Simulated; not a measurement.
# Si2Rh4Ce2, a composed functional: a self-consistent calculation at fixed positions

Program: an electronic-structure code (development build), plane waves with its own PAW datasets. The cell matches entry 1533784 of the Crystallography Open Database, at 0.989 times its volume per atom.

## Input

Lengths are in Å, energies in eV and positions fractional. Keys for the starting density, mixing and convergence are left out.

```yaml
crystal:
  lattice:
    - [4.026548, 0.0, 0.0]
    - [2.013274, -8.83264, 0.0]
    - [0.0, 0.0, -4.052652]
  atoms:
    - { symbol: Si, position: [0.3203, 0.3594, 0.75] }
    - { symbol: Si, position: [0.6797, 0.6406, 0.25] }
    - { symbol: Rh, position: [0.75019, 0.49962, 0.75] }
    - { symbol: Rh, position: [0.24981, 0.50038, 0.25] }
    - { symbol: Ce, position: [0.09897, 0.80206, 0.75] }
    - { symbol: Ce, position: [0.90103, 0.19794, 0.25] }
    - { symbol: Rh, position: [0.45339, 0.09322, 0.75] }
    - { symbol: Rh, position: [0.54661, 0.90678, 0.25] }
kpoints:
  mp_grid: { grid: [5, 2, 5], shift: [0.5, 0.0, 0.5] }
magnetization:
  spin_polarized: false
scf:
  occupations: { method: gaussian, width: 0.0302 }
  lower_state_search: "off"
hamiltonian:
  pseudopotentials: { kind: paw }
  xc: { exchange: b88, correlation: none }
basis:
  ecutwfc: 420
```

## Result

- Free energy: -39698.8740 eV per cell, -4962.3592 eV per atom (its zero depends on the PAW datasets)
- Energy extrapolated to zero smearing: -39698.8698 eV per cell
- Valence electrons: 100
- k-points at the start of the run: 18
- Spin: not polarised

Electrons near each atom are the smooth valence density's integral over a sphere (radii in Å: Si 1.40, Rh 1.40, Ce 1.40). The spheres may overlap, only waves up to 11 Å⁻¹ are summed, and the values aren't ionic charges.

| Atom | Electrons |
|---|---|
| Si 1 | 4.07 |
| Si 2 | 4.07 |
| Rh 3 | 16.63 |
| Rh 4 | 16.63 |
| Ce 5 | 9.35 |
| Ce 6 | 9.35 |
| Rh 7 | 16.48 |
| Rh 8 | 16.48 |

Long-wave Fourier components of the smooth valence density, as its integral over the cell times exp(-iG·r), in electrons:

| h k l | d, Å | Re | Im |
|---|---|---|---|
| 0 1 0 | 8.833 | -2.97 | 0.00 |
| 0 2 0 | 4.416 | 25.0 | 0.00 |
| 1 0 0 | 3.926 | -15.6 | 0.00 |
| 1 1 0 | 3.926 | -15.6 | 0.00 |
| 0 1 1 | 3.683 | 4.93 | 0.00 |
| 0 1 -1 | 3.683 | -4.93 | 0.00 |
| 1 2 0 | 3.324 | -15.2 | 0.00 |
| 1 -1 0 | 3.324 | -15.2 | 0.00 |
| 0 2 1 | 2.986 | 12.0 | 0.00 |
| 0 2 -1 | 2.986 | -12.0 | 0.00 |
| 0 3 0 | 2.944 | -30.6 | 0.00 |
| 1 0 1 | 2.820 | -8.06 | 0.00 |
| 1 0 -1 | 2.820 | 8.06 | 0.00 |
| 1 1 1 | 2.820 | 8.06 | 0.00 |

This state isn't known to be the ground state.
